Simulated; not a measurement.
# Fe2O6Y2, PBE +U: a self-consistent calculation at fixed positions

Program: an electronic-structure code (development build), plane waves with its own PAW datasets. The cell is a known structure type with other elements put in, at an estimated volume. It was generated, and needn't be a real material.

## Input

Lengths are in Å, energies in eV and positions fractional. Keys for the starting density, mixing and convergence are left out.

```yaml
crystal:
  lattice:
    - [4.03912933, 0.0, 0.0]
    - [0.0, 4.03912933, 0.0]
    - [0.0, 0.0, 8.07825866]
  atoms:
    - { symbol: Fe, position: [0.0, 0.0, 0.0], spin: 5.0 }
    - { symbol: Fe, position: [0.0, 0.0, 0.5], spin: -5.0 }
    - { symbol: O, position: [0.5, 0.0, 0.0] }
    - { symbol: O, position: [0.5, 0.0, 0.5] }
    - { symbol: O, position: [0.0, 0.5, 0.0] }
    - { symbol: O, position: [0.0, 0.5, 0.5] }
    - { symbol: O, position: [0.0, 0.0, 0.25] }
    - { symbol: O, position: [0.0, 0.0, 0.75] }
    - { symbol: "Y", position: [0.5, 0.5, 0.25] }
    - { symbol: "Y", position: [0.5, 0.5, 0.75] }
kpoints:
  mp_grid: { grid: [5, 5, 3], shift: [0.0, 0.0, 0.0] }
magnetization:
  spin_polarized: true
scf:
  occupations: { method: gaussian, width: 0.0998 }
hamiltonian:
  pseudopotentials: { kind: paw }
  xc: pbe
  hubbard:
    projectors: all-electron-ortho-atomic
    sites: [{ species: Fe, l: d, u_eff: 6.6 }]
basis:
  ecutwfc: 420
```

## Result

- Free energy: -20062.8439 eV per cell, -2006.2844 eV per atom (its zero depends on the PAW datasets)
- Energy extrapolated to zero smearing: -20062.8439 eV per cell
- Valence electrons: 90
- k-points at the start of the run: 12
- Spin: collinear
- Total spin moment of the cell: about 0.0 μB

Electrons near each atom are the smooth valence density's integral over a sphere (radii in Å: Fe 1.40, O 0.95, Y 1.40). The spheres may overlap, only waves up to 11 Å⁻¹ are summed, and the values aren't ionic charges. The spin moments are the program's own, from other spheres that don't overlap.

| Atom | Electrons | Spin moment, μB |
|---|---|---|
| Fe 1 | 15.76 | 4.03 |
| Fe 2 | 15.76 | -4.03 |
| O 3 | 5.66 | 0.15 |
| O 4 | 5.66 | -0.15 |
| O 5 | 5.66 | 0.15 |
| O 6 | 5.66 | -0.15 |
| O 7 | 5.65 | 0.00 |
| O 8 | 5.65 | 0.00 |
| Y 9 | 8.47 | 0.00 |
| Y 10 | 8.47 | 0.00 |

Long-wave Fourier components of the smooth valence density, as the integral over the cell of the density times exp(-iG·r), in electrons:

| h k l | d, Å | Re | Im |
|---|---|---|---|
| 0 0 2 | 4.039 | 22.4 | 0.00 |
| 0 1 0 | 4.039 | 22.4 | 0.00 |
| 1 0 0 | 4.039 | 22.4 | 0.00 |
| 0 1 2 | 2.856 | 22.5 | 0.00 |
| 0 1 -2 | 2.856 | 22.5 | 0.00 |
| 1 0 2 | 2.856 | 22.5 | 0.00 |
| 1 0 -2 | 2.856 | 22.5 | 0.00 |
| 1 1 0 | 2.856 | 22.5 | 0.00 |
| 1 -1 0 | 2.856 | 22.5 | 0.00 |
| 1 1 2 | 2.332 | -10.5 | 0.00 |
| 1 1 -2 | 2.332 | -10.5 | 0.00 |
| 1 -1 2 | 2.332 | -10.5 | 0.00 |
| 1 -1 -2 | 2.332 | -10.5 | 0.00 |
| 0 0 4 | 2.020 | 40.8 | 0.00 |

This state isn't known to be the ground state.
